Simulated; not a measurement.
# Hf3GaB8, r2SCAN: a self-consistent calculation at fixed positions

Program: an electronic-structure code (development build), plane waves with its own PAW datasets. The cell is a crystal's, with a point defect. It was generated, and needn't be a real material.

## Input

Lengths are in Å, energies in eV and positions fractional. Keys for the starting density, mixing and convergence are left out.

```yaml
crystal:
  lattice:
    - [6.246709, 0.005503, 0.024608]
    - [-3.118589, 5.37198, -0.005172]
    - [0.013636, 0.004564, 3.46198]
  atoms:
    - { symbol: Hf, position: [0.986926, 0.984209, 0.976379] }
    - { symbol: Ga, position: [0.985751, 0.507865, 0.961395] }
    - { symbol: Hf, position: [0.47062, 0.004481, 0.943749] }
    - { symbol: Hf, position: [0.489548, 0.475578, 0.02765] }
    - { symbol: B, position: [0.193854, 0.309511, 0.486742] }
    - { symbol: B, position: [0.172899, 0.843865, 0.511817] }
    - { symbol: B, position: [0.645268, 0.307524, 0.521815] }
    - { symbol: B, position: [0.663317, 0.804612, 0.551309] }
    - { symbol: B, position: [0.353865, 0.165374, 0.544902] }
    - { symbol: B, position: [0.281702, 0.630075, 0.53327] }
    - { symbol: B, position: [0.848619, 0.181647, 0.435935] }
    - { symbol: B, position: [0.807087, 0.694887, 0.565828] }
kpoints:
  mp_grid: { grid: [4, 4, 5], shift: [0.0, 0.0, 0.5] }
magnetization:
  spin_polarized: false
scf:
  occupations: { method: fermi_dirac, width: 0.0614 }
  lower_state_search: "off"
hamiltonian:
  pseudopotentials: { kind: paw }
  xc: r2scan
basis:
  ecutwfc: 500
```

## Result

- Free energy: -52243.1657 eV per cell, -4353.5971 eV per atom (its zero depends on the PAW datasets)
- Energy extrapolated to zero smearing: -52243.1550 eV per cell
- Valence electrons: 115
- k-points at the start of the run: 42
- Spin: not polarised

Electrons near each atom are the smooth valence density's integral over a sphere (radii in Å: Hf 1.40, Ga 1.40, B 1.15). The spheres may overlap, only waves up to 11 Å⁻¹ are summed, and the values aren't ionic charges.

| Atom | Electrons |
|---|---|
| Hf 1 | 24.56 |
| Ga 2 | 12.20 |
| Hf 3 | 24.66 |
| Hf 4 | 24.53 |
| B 5 | 3.44 |
| B 6 | 3.38 |
| B 7 | 3.47 |
| B 8 | 3.58 |
| B 9 | 3.98 |
| B 10 | 3.13 |
| B 11 | 2.99 |
| B 12 | 3.70 |

Long-wave Fourier components of the smooth valence density, as its integral over the cell times exp(-iG·r), in electrons:

| h k l | d, Å | Re | Im |
|---|---|---|---|
| 1 0 0 | 5.405 | -11.4 | -3.24 |
| 1 -1 0 | 5.397 | 12.9 | -9.19 |
| 0 1 0 | 5.375 | 11.6 | -1.77 |
| 0 0 1 | 3.462 | 51.7 | 10.2 |
| 2 -1 0 | 3.123 | 6.99 | 8.12 |
| 1 1 0 | 3.111 | 7.69 | 4.75 |
| 1 -2 0 | 3.106 | -7.59 | -2.00 |
| 1 0 1 | 2.926 | -6.37 | -0.45 |
| 1 -1 1 | 2.921 | 11.2 | -13.7 |
| 0 1 1 | 2.914 | 5.53 | 8.49 |
| 0 1 -1 | 2.907 | 9.53 | -9.73 |
| 1 -1 -1 | 2.907 | 6.51 | 1.61 |
| 1 0 -1 | 2.905 | -7.18 | -2.45 |
| 2 0 0 | 2.703 | 50.1 | 11.7 |

This state isn't known to be the ground state.
